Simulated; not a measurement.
# LaZn, RPBE: a self-consistent calculation at fixed positions

Program: an electronic-structure code (development build), plane waves with its own PAW datasets. The cell is a known structure type with other elements put in, then strained and with its atoms displaced. It was generated, and needn't be a real material.

## Input

Lengths are in Å, energies in eV and positions fractional. Keys for the starting density, mixing and convergence are left out.

```yaml
crystal:
  lattice:
    - [3.596234, 0.046352, 0.012978]
    - [0.046352, 3.521865, 0.07328]
    - [0.012978, 0.07328, 3.575075]
  atoms:
    - { symbol: La, position: [0.500047, 0.502171, 0.500314] }
    - { symbol: Zn, position: [0.0579, 0.993004, 0.036245] }
kpoints:
  mp_grid: { grid: [5, 5, 5], shift: [0.0, 0.5, 0.0] }
magnetization:
  spin_polarized: false
scf:
  occupations: { method: methfessel_paxton, width: 0.1139 }
  lower_state_search: "off"
hamiltonian:
  pseudopotentials: { kind: paw }
  xc: rpbe
basis:
  ecutwfc: 420
```

## Result

- Free energy: -9584.3705 eV per cell, -4792.1853 eV per atom (its zero depends on the PAW datasets)
- Energy extrapolated to zero smearing: -9584.3710 eV per cell
- Valence electrons: 23
- k-points at the start of the run: 63
- Spin: not polarised

Electrons near each atom are the smooth valence density's integral over a sphere (radii in Å: La 1.40, Zn 1.40). The spheres may overlap, only waves up to 11 Å⁻¹ are summed, and the values aren't ionic charges.

| Atom | Electrons |
|---|---|
| La 1 | 8.38 |
| Zn 2 | 11.36 |

Long-wave Fourier components of the smooth valence density, as its integral over the cell times exp(-iG·r), in electrons:

| h k l | d, Å | Re | Im |
|---|---|---|---|
| 1 0 0 | 3.595 | 3.41 | -3.32 |
| 0 0 1 | 3.573 | 3.80 | -2.09 |
| 0 1 0 | 3.519 | 4.07 | 0.48 |
| 0 1 1 | 2.560 | 10.4 | -1.44 |
| 1 1 0 | 2.548 | 10.1 | -2.44 |
| 1 0 1 | 2.542 | 9.17 | -4.26 |
| 1 0 -1 | 2.526 | 10.3 | -1.03 |
| 1 -1 0 | 2.483 | 9.53 | -2.94 |
| 0 1 -1 | 2.457 | 9.75 | 1.97 |
| 1 1 1 | 2.109 | 3.84 | -3.40 |
| 1 -1 -1 | 2.063 | 4.72 | -1.19 |
| 1 1 -1 | 2.042 | 4.81 | -0.57 |
| 1 -1 1 | 2.016 | 3.59 | -3.79 |
| 2 0 0 | 1.798 | 5.15 | -3.85 |

This state isn't known to be the ground state.
